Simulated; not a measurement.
# Lu2Fe4, PBEsol: a self-consistent calculation at fixed positions

Program: an electronic-structure code (development build), plane waves with its own PAW datasets. The cell is a known structure type with other elements put in, then strained and with its atoms displaced. It was generated, and needn't be a real material.

## Input

Lengths are in Å, energies in eV and positions fractional. Keys for the starting density, mixing and convergence are left out.

```yaml
crystal:
  lattice:
    - [0.02421, 3.716583, 3.718562]
    - [3.663625, 0.040783, 3.701988]
    - [3.692407, 3.728791, 0.012002]
  atoms:
    - { symbol: Lu, position: [0.952182, 0.010052, 0.019341] }
    - { symbol: Lu, position: [0.283898, 0.226542, 0.268133] }
    - { symbol: Fe, position: [0.57594, 0.675261, 0.649808] }
    - { symbol: Fe, position: [0.153526, 0.613221, 0.587151] }
    - { symbol: Fe, position: [0.597496, 0.586934, 0.15342] }
    - { symbol: Fe, position: [0.624403, 0.155433, 0.59202] }
kpoints:
  mp_grid: { grid: [4, 4, 4], shift: [0.5, 0.0, 0.5] }
magnetization:
  spin_polarized: false
scf:
  occupations: { method: fermi_dirac, width: 0.019 }
  lower_state_search: "off"
hamiltonian:
  pseudopotentials: { kind: paw }
  xc: pbesol
basis:
  ecutwfc: 420
```

## Result

- Free energy: -47016.7767 eV per cell, -7836.1295 eV per atom (its zero depends on the PAW datasets)
- Energy extrapolated to zero smearing: -47016.7687 eV per cell
- Valence electrons: 114
- k-points at the start of the run: 32
- Spin: not polarised

Electrons near each atom are the smooth valence density's integral over a sphere (radii in Å: Lu 1.40, Fe 1.40). The spheres may overlap, only waves up to 11 Å⁻¹ are summed, and the values aren't ionic charges.

| Atom | Electrons |
|---|---|
| Lu 1 | 22.98 |
| Lu 2 | 23.04 |
| Fe 3 | 15.67 |
| Fe 4 | 15.70 |
| Fe 5 | 15.83 |
| Fe 6 | 15.77 |

Long-wave Fourier components of the smooth valence density, as the integral over the cell of the density times exp(-iG·r), in electrons:

| h k l | d, Å | Re | Im |
|---|---|---|---|
| 1 1 1 | 4.291 | 10.3 | -1.64 |
| 0 0 1 | 4.273 | -5.15 | -8.51 |
| 1 0 0 | 4.254 | -9.72 | -1.53 |
| 0 1 0 | 4.228 | 3.04 | -4.77 |
| 1 1 0 | 3.704 | 8.25 | 6.53 |
| 1 0 1 | 3.702 | 4.66 | 9.98 |
| 0 1 1 | 3.666 | -3.19 | -2.19 |
| 2 1 1 | 2.629 | 28.2 | 3.79 |
| 1 1 2 | 2.624 | 30.4 | 4.25 |
| 0 1 -1 | 2.608 | 32.2 | 1.39 |
| 1 0 -1 | 2.607 | 30.1 | 8.07 |
| 1 2 1 | 2.604 | 31.2 | 13.8 |
| 1 -1 0 | 2.586 | 27.7 | 6.01 |
| 2 1 2 | 2.244 | 20.8 | -20.1 |

This state isn't known to be the ground state. Spin polarisation was switched off, and a magnetic state may lie much lower.
